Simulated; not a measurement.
# Cs2Gd2Co2Se6, PBE: a self-consistent calculation at fixed positions

Program: an electronic-structure code (development build), plane waves with its own PAW datasets. The cell is a known structure type with other elements put in, then strained and with its atoms displaced. It was generated, and needn't be a real material.

## Input

Lengths are in Å, energies in eV and positions fractional. Keys for the starting density, mixing and convergence are left out.

```yaml
crystal:
  lattice:
    - [4.22296, -0.078269, -0.154356]
    - [2.257107, -7.785413, -0.01324]
    - [0.405906, 0.090367, -10.864955]
  atoms:
    - { symbol: Cs, position: [0.754036, 0.533413, 0.743313] }
    - { symbol: Cs, position: [0.243315, 0.463631, 0.249828] }
    - { symbol: Gd, position: [0.987556, 0.999625, 0.020092] }
    - { symbol: Gd, position: [0.02063, 0.045864, 0.502523] }
    - { symbol: Co, position: [0.443173, 0.110886, 0.752824] }
    - { symbol: Co, position: [0.536095, 0.921189, 0.27946] }
    - { symbol: Se, position: [0.421889, 0.214365, 0.927391] }
    - { symbol: Se, position: [0.668119, 0.754952, 0.431151] }
    - { symbol: Se, position: [0.656799, 0.781323, 0.07254] }
    - { symbol: Se, position: [0.387199, 0.24936, 0.51387] }
    - { symbol: Se, position: [0.976969, 0.928138, 0.744079] }
    - { symbol: Se, position: [0.963426, 0.11842, 0.264479] }
kpoints:
  mp_grid: { grid: [5, 3, 2], shift: [0.5, 0.0, 0.0] }
magnetization:
  spin_polarized: false
scf:
  occupations: { method: fermi_dirac }
  lower_state_search: "off"
hamiltonian:
  pseudopotentials: { kind: paw }
  xc: pbe
basis:
  ecutwfc: 420
```

## Result

- Free energy: -73069.5868 eV per cell, -6089.1322 eV per atom (its zero depends on the PAW datasets)
- Energy extrapolated to zero smearing: -73068.7064 eV per cell
- Valence electrons: 184
- k-points at the start of the run: 16
- Spin: not polarised

Electrons near each atom are the smooth valence density's integral over a sphere (radii in Å: Cs 1.40, Gd 1.40, Co 1.39, Se 1.40). The spheres may overlap, only waves up to 11 Å⁻¹ are summed, and the values aren't ionic charges.

| Atom | Electrons |
|---|---|
| Cs 1 | 6.69 |
| Cs 2 | 6.71 |
| Gd 3 | 15.93 |
| Gd 4 | 16.01 |
| Co 5 | 16.76 |
| Co 6 | 16.68 |
| Se 7 | 15.33 |
| Se 8 | 15.14 |
| Se 9 | 15.10 |
| Se 10 | 15.11 |
| Se 11 | 15.04 |
| Se 12 | 15.11 |

Long-wave Fourier components of the smooth valence density, as its integral over the cell times exp(-iG·r), in electrons:

| h k l | d, Å | Re | Im |
|---|---|---|---|
| 0 0 1 | 10.841 | -6.92 | -6.75 |
| 0 1 0 | 7.741 | 75.3 | -10.9 |
| 0 1 -1 | 6.356 | -16.4 | 5.73 |
| 0 1 1 | 6.245 | 20.3 | 4.05 |
| 0 0 2 | 5.421 | -0.30 | 11.2 |
| 0 1 -2 | 4.480 | -12.6 | -5.37 |
| 0 1 2 | 4.402 | 3.29 | 0.98 |
| 1 1 0 | 4.104 | -23.1 | 6.21 |
| 1 0 0 | 4.025 | -10.4 | 9.74 |
| 1 1 1 | 3.927 | -19.9 | 11.3 |
| 1 0 1 | 3.871 | 12.2 | 2.75 |
| 0 2 0 | 3.871 | 2.18 | -11.3 |
| 1 1 -1 | 3.755 | 24.3 | 3.67 |
| 1 0 -1 | 3.684 | -13.1 | 4.73 |

This state isn't known to be the ground state.
